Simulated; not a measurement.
# Al4Cu2Mg2As2C2Ba2, PBE: a self-consistent calculation at fixed positions

Program: an electronic-structure code (development build), plane waves with its own PAW datasets. The cell is a stack of two films. It was generated, and needn't be a real material.

## Input

Lengths are in Å, energies in eV and positions fractional. Keys for the starting density, mixing and convergence are left out.

```yaml
crystal:
  lattice:
    - [4.189468, -0.06152, -0.026017]
    - [0.114129, -7.577198, -0.033456]
    - [-0.05617, 0.038935, 8.955623]
  atoms:
    - { symbol: Al, position: [0.082459, 0.329708, 0.022503] }
    - { symbol: Al, position: [0.538684, 0.83387, 0.226548] }
    - { symbol: Al, position: [0.541626, 0.457063, 0.218488] }
    - { symbol: Al, position: [0.072326, 0.933123, 0.036615] }
    - { symbol: Cu, position: [0.562079, 0.142235, 0.10696] }
    - { symbol: Cu, position: [0.070774, 0.638927, 0.16726] }
    - { symbol: Mg, position: [0.100129, 0.125094, 0.293165] }
    - { symbol: Mg, position: [0.082551, 0.631941, 0.422097] }
    - { symbol: As, position: [0.88997, 0.985061, 0.56693] }
    - { symbol: As, position: [0.909872, 0.491916, 0.884577] }
    - { symbol: C, position: [0.861044, 0.513379, 0.580144] }
    - { symbol: C, position: [0.907735, 0.997681, 0.885878] }
    - { symbol: Ba, position: [0.410908, 0.724883, 0.768399] }
    - { symbol: Ba, position: [0.412309, 0.249046, 0.729381] }
kpoints:
  mp_grid: { grid: [4, 3, 2], shift: [0.5, 0.0, 0.5] }
magnetization:
  spin_polarized: false
scf:
  occupations: { method: fermi_dirac }
  lower_state_search: "off"
hamiltonian:
  pseudopotentials: { kind: paw }
  xc: pbe
basis:
  ecutwfc: 420
```

## Result

- Free energy: -41351.4385 eV per cell, -2953.6742 eV per atom (its zero depends on the PAW datasets)
- Energy extrapolated to zero smearing: -41351.3082 eV per cell
- Valence electrons: 128
- k-points at the start of the run: 12
- Spin: not polarised

Electrons near each atom are the smooth valence density's integral over a sphere (radii in Å: Al 1.40, Cu 1.40, Mg 1.40, As 1.40, C 1.06, Ba 1.40). The spheres may overlap, only waves up to 11 Å⁻¹ are summed, and the values aren't ionic charges.

| Atom | Electrons |
|---|---|
| Al 1 | 3.03 |
| Al 2 | 2.04 |
| Al 3 | 2.02 |
| Al 4 | 3.14 |
| Cu 5 | 18.64 |
| Cu 6 | 18.79 |
| Mg 7 | 8.92 |
| Mg 8 | 9.32 |
| As 9 | 13.83 |
| As 10 | 14.56 |
| C 11 | 3.32 |
| C 12 | 3.66 |
| Ba 13 | 7.47 |
| Ba 14 | 7.44 |

Long-wave Fourier components of the smooth valence density, as its integral over the cell times exp(-iG·r), in electrons:

| h k l | d, Å | Re | Im |
|---|---|---|---|
| 0 0 1 | 8.955 | 15.5 | -9.88 |
| 0 1 0 | 7.574 | -1.34 | 1.23 |
| 0 1 -1 | 5.808 | -10.4 | -5.48 |
| 0 1 1 | 5.759 | -8.07 | -12.5 |
| 0 0 2 | 4.477 | -6.64 | -18.2 |
| 1 0 0 | 4.188 | 27.8 | 2.38 |
| 0 1 -2 | 3.869 | 10.8 | 16.0 |
| 0 1 2 | 3.840 | 2.16 | -18.8 |
| 1 0 -1 | 3.812 | 1.23 | 8.86 |
| 0 2 0 | 3.787 | 12.9 | -42.3 |
| 1 0 1 | 3.776 | -23.3 | -4.29 |
| 1 1 0 | 3.712 | -8.80 | 30.7 |
| 1 -1 0 | 3.620 | -25.8 | -14.4 |
| 0 2 -1 | 3.499 | 27.1 | -20.6 |

This state isn't known to be the ground state.
